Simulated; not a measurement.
# Ru3Zr3B3, BLYP: a self-consistent calculation at fixed positions

Program: an electronic-structure code (development build), plane waves with its own PAW datasets. The cell is a known structure type with other elements put in, at an estimated volume. It was generated, and needn't be a real material.

## Input

Lengths are in Å, energies in eV and positions fractional. Keys for the starting density, mixing and convergence are left out.

```yaml
crystal:
  lattice:
    - [3.1523944, 5.4601068, 0.0]
    - [-3.1523944, 5.4601068, 0.0]
    - [0.0, 0.0, 3.46349232]
  atoms:
    - { symbol: Ru, position: [0.248, 0.752, 0.0] }
    - { symbol: Ru, position: [0.752, 0.0, 0.0] }
    - { symbol: Ru, position: [0.0, 0.248, 0.0] }
    - { symbol: Zr, position: [0.58, 0.42, 0.5] }
    - { symbol: Zr, position: [0.42, 0.0, 0.5] }
    - { symbol: Zr, position: [0.0, 0.58, 0.5] }
    - { symbol: B, position: [0.0, 0.0, 0.5] }
    - { symbol: B, position: [0.3333, 0.3334, 0.0] }
    - { symbol: B, position: [0.6667, 0.6666, 0.0] }
kpoints:
  mp_grid: { grid: [4, 4, 5], shift: [0.0, 0.0, 0.0] }
magnetization:
  spin_polarized: false
scf:
  occupations: { method: fermi_dirac }
  lower_state_search: "off"
hamiltonian:
  pseudopotentials: { kind: paw }
  xc: blyp
basis:
  ecutwfc: 420
```

## Result

- Free energy: -30740.5577 eV per cell, -3415.6175 eV per atom (its zero depends on the PAW datasets)
- Energy extrapolated to zero smearing: -30740.4801 eV per cell
- Valence electrons: 93
- k-points at the start of the run: 21
- Spin: not polarised

Electrons near each atom are the smooth valence density's integral over a sphere (radii in Å: Ru 1.40, Zr 1.40, B 1.15). The spheres may overlap, only waves up to 11 Å⁻¹ are summed, and the values aren't ionic charges.

| Atom | Electrons |
|---|---|
| Ru 1 | 15.48 |
| Ru 2 | 15.48 |
| Ru 3 | 15.48 |
| Zr 4 | 10.29 |
| Zr 5 | 10.28 |
| Zr 6 | 10.29 |
| B 7 | 2.90 |
| B 8 | 2.88 |
| B 9 | 2.88 |

Long-wave Fourier components of the smooth valence density, as its integral over the cell times exp(-iG·r), in electrons:

| h k l | d, Å | Re | Im |
|---|---|---|---|
| 0 1 0 | 5.460 | 6.75 | 0.00 |
| 1 0 0 | 5.460 | 6.75 | 0.00 |
| 1 1 0 | 5.460 | 6.75 | 0.00 |
| 0 0 1 | 3.463 | 13.7 | 0.00 |
| 1 2 0 | 3.152 | -12.9 | 8.60 |
| 1 -1 0 | 3.152 | -12.9 | 8.60 |
| 2 1 0 | 3.152 | -12.9 | -8.60 |
| 0 1 1 | 2.925 | 11.3 | 0.00 |
| 0 1 -1 | 2.925 | 11.3 | 0.00 |
| 1 0 1 | 2.925 | 11.3 | 0.00 |
| 1 0 -1 | 2.925 | 11.3 | 0.00 |
| 1 1 1 | 2.925 | 11.3 | 0.00 |
| 1 1 -1 | 2.925 | 11.3 | 0.00 |
| 0 2 0 | 2.730 | 2.06 | 0.00 |

This state isn't known to be the ground state.
